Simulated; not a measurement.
# Au10Mn4, PBE: a self-consistent calculation at fixed positions

Program: an electronic-structure code (development build), plane waves with its own PAW datasets. The cell is strained, with displaced atoms. It was generated, and needn't be a real material.

## Input

Lengths are in Å, energies in eV and positions fractional. Keys for the starting density, mixing and convergence are left out.

```yaml
crystal:
  lattice:
    - [8.971942, -0.023364, -0.010478]
    - [-0.010055, 3.860136, -0.011973]
    - [-0.83969, -0.017281, 6.406246]
  atoms:
    - { symbol: Au, position: [0.407284, 0.027988, 0.275527] }
    - { symbol: Au, position: [0.938475, 0.492711, 0.286224] }
    - { symbol: Mn, position: [0.514743, 0.496074, 0.981576] }
    - { symbol: Au, position: [0.568269, 0.006422, 0.722792] }
    - { symbol: Au, position: [0.205211, 0.505008, 0.162581] }
    - { symbol: Mn, position: [0.019544, 0.029939, 0.022271] }
    - { symbol: Au, position: [0.289676, 0.966224, 0.856632] }
    - { symbol: Au, position: [0.062421, 0.479111, 0.729995] }
    - { symbol: Au, position: [0.709179, 0.037823, 0.150083] }
    - { symbol: Mn, position: [0.628746, 0.534123, 0.42572] }
    - { symbol: Mn, position: [0.131583, 0.026719, 0.452498] }
    - { symbol: Au, position: [0.376356, 0.53454, 0.547428] }
    - { symbol: Au, position: [0.846029, 0.988269, 0.562145] }
    - { symbol: Au, position: [0.795542, 0.533117, 0.878239] }
kpoints:
  mp_grid: { grid: [2, 5, 3], shift: [0.5, 0.0, 0.5] }
magnetization:
  spin_polarized: false
scf:
  occupations: { method: fermi_dirac }
  lower_state_search: "off"
hamiltonian:
  pseudopotentials: { kind: paw }
  xc: pbe
basis:
  ecutwfc: 420
```

## Result

- Free energy: -147081.3439 eV per cell, -10505.8103 eV per atom (its zero depends on the PAW datasets)
- Energy extrapolated to zero smearing: -147080.8750 eV per cell
- Valence electrons: 250
- k-points at the start of the run: 15
- Spin: not polarised

Electrons near each atom are the smooth valence density's integral over a sphere (radii in Å: Au 1.40, Mn 1.40). The spheres may overlap, only waves up to 11 Å⁻¹ are summed, and the values aren't ionic charges.

| Atom | Electrons |
|---|---|
| Au 1 | 18.04 |
| Au 2 | 18.03 |
| Mn 3 | 14.38 |
| Au 4 | 18.03 |
| Au 5 | 18.09 |
| Mn 6 | 14.43 |
| Au 7 | 17.94 |
| Au 8 | 17.97 |
| Au 9 | 17.97 |
| Mn 10 | 14.37 |
| Mn 11 | 14.37 |
| Au 12 | 18.09 |
| Au 13 | 17.95 |
| Au 14 | 17.97 |

Long-wave Fourier components of the smooth valence density, as its integral over the cell times exp(-iG·r), in electrons:

| h k l | d, Å | Re | Im |
|---|---|---|---|
| 1 0 0 | 8.894 | 0.12 | -0.96 |
| 0 0 1 | 6.405 | -0.01 | -1.97 |
| 1 0 -1 | 5.555 | 5.29 | 4.28 |
| 1 0 1 | 4.902 | -0.82 | -2.01 |
| 2 0 0 | 4.447 | 3.21 | 1.03 |
| 2 0 -1 | 3.901 | -8.83 | -12.6 |
| 0 1 0 | 3.860 | -0.27 | -0.45 |
| 1 -1 0 | 3.549 | -6.66 | 4.87 |
| 1 1 0 | 3.533 | -7.00 | -5.24 |
| 2 0 1 | 3.447 | -4.15 | -3.44 |
| 0 1 -1 | 3.315 | 6.29 | -5.36 |
| 0 1 1 | 3.297 | -8.67 | -1.33 |
| 0 0 2 | 3.203 | -3.00 | 2.35 |
| 1 1 -1 | 3.172 | -9.68 | -3.43 |

This state isn't known to be the ground state.
